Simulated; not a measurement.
# Re4O8, r2SCAN with spin-orbit coupling: a self-consistent calculation at fixed positions

Program: an electronic-structure code (development build), plane waves with its own PAW datasets. The cell is strained, with displaced atoms. It was generated, and needn't be a real material.

## Input

Lengths are in Å, energies in eV and positions fractional. Keys for the starting density, mixing and convergence are left out.

```yaml
crystal:
  lattice:
    - [4.962533, -0.003293, 0.068544]
    - [-0.003864, 5.770092, 0.020994]
    - [0.065569, 0.017115, 4.636548]
  atoms:
    - { symbol: Re, position: [0.99157, 0.113787, 0.246466] }
    - { symbol: Re, position: [0.500996, 0.400362, 0.752578] }
    - { symbol: Re, position: [0.995445, 0.901488, 0.747739] }
    - { symbol: Re, position: [0.498103, 0.607564, 0.268197] }
    - { symbol: O, position: [0.25576, 0.362109, 0.123518] }
    - { symbol: O, position: [0.249115, 0.142221, 0.619815] }
    - { symbol: O, position: [0.760814, 0.148876, 0.877045] }
    - { symbol: O, position: [0.748714, 0.374708, 0.376109] }
    - { symbol: O, position: [0.740264, 0.634184, 0.875685] }
    - { symbol: O, position: [0.747438, 0.865213, 0.362222] }
    - { symbol: O, position: [0.22631, 0.86483, 0.130766] }
    - { symbol: O, position: [0.25248, 0.62981, 0.625479] }
kpoints:
  mp_grid: { grid: [4, 3, 4], shift: [0.0, 0.0, 0.5] }
magnetization:
  noncollinear: true
  spin_orbit: true
scf:
  occupations: { method: fermi_dirac }
hamiltonian:
  pseudopotentials: { kind: paw_fr }
  xc: r2scan
basis:
  ecutwfc: 500
```

## Result

- Free energy: -47970.6010 eV per cell, -3997.5501 eV per atom (its zero depends on the PAW datasets)
- Energy extrapolated to zero smearing: -47970.5400 eV per cell
- Valence electrons: 108
- k-points at the start of the run: 24
- Spin: spinor wavefunctions, with every site's spin moment under 0.01 μB

Electrons near each atom are the smooth valence density's integral over a sphere (radii in Å: Re 1.40, O 0.95). The spheres may overlap, only waves up to 11 Å⁻¹ are summed, and the values aren't ionic charges.

| Atom | Electrons |
|---|---|
| Re 1 | 14.24 |
| Re 2 | 14.33 |
| Re 3 | 14.06 |
| Re 4 | 14.24 |
| O 5 | 5.80 |
| O 6 | 5.77 |
| O 7 | 5.82 |
| O 8 | 5.83 |
| O 9 | 5.81 |
| O 10 | 5.80 |
| O 11 | 5.78 |
| O 12 | 5.83 |

Long-wave Fourier components of the smooth valence density, as the integral over the cell of the density times exp(-iG·r), in electrons:

| h k l | d, Å | Re | Im |
|---|---|---|---|
| 0 1 0 | 5.770 | -1.14 | -0.87 |
| 1 0 0 | 4.961 | 0.43 | 0.89 |
| 0 0 1 | 4.635 | -0.88 | -0.47 |
| 1 -1 0 | 3.764 | 32.1 | 1.39 |
| 1 1 0 | 3.759 | 32.1 | -0.69 |
| 0 1 1 | 3.627 | 1.42 | -1.49 |
| 0 1 -1 | 3.601 | 0.55 | -0.50 |
| 1 0 1 | 3.435 | 1.70 | 0.20 |
| 1 0 -1 | 3.341 | 1.27 | 0.88 |
| 1 1 1 | 2.957 | -18.1 | 1.32 |
| 1 -1 1 | 2.946 | 18.4 | 0.19 |
| 1 -1 -1 | 2.899 | -18.4 | -1.30 |
| 0 2 0 | 2.885 | 3.42 | -0.38 |
| 1 1 -1 | 2.883 | 18.0 | 0.09 |

A later search on this cell and these settings reached a lower state, so the state above isn't the ground state.
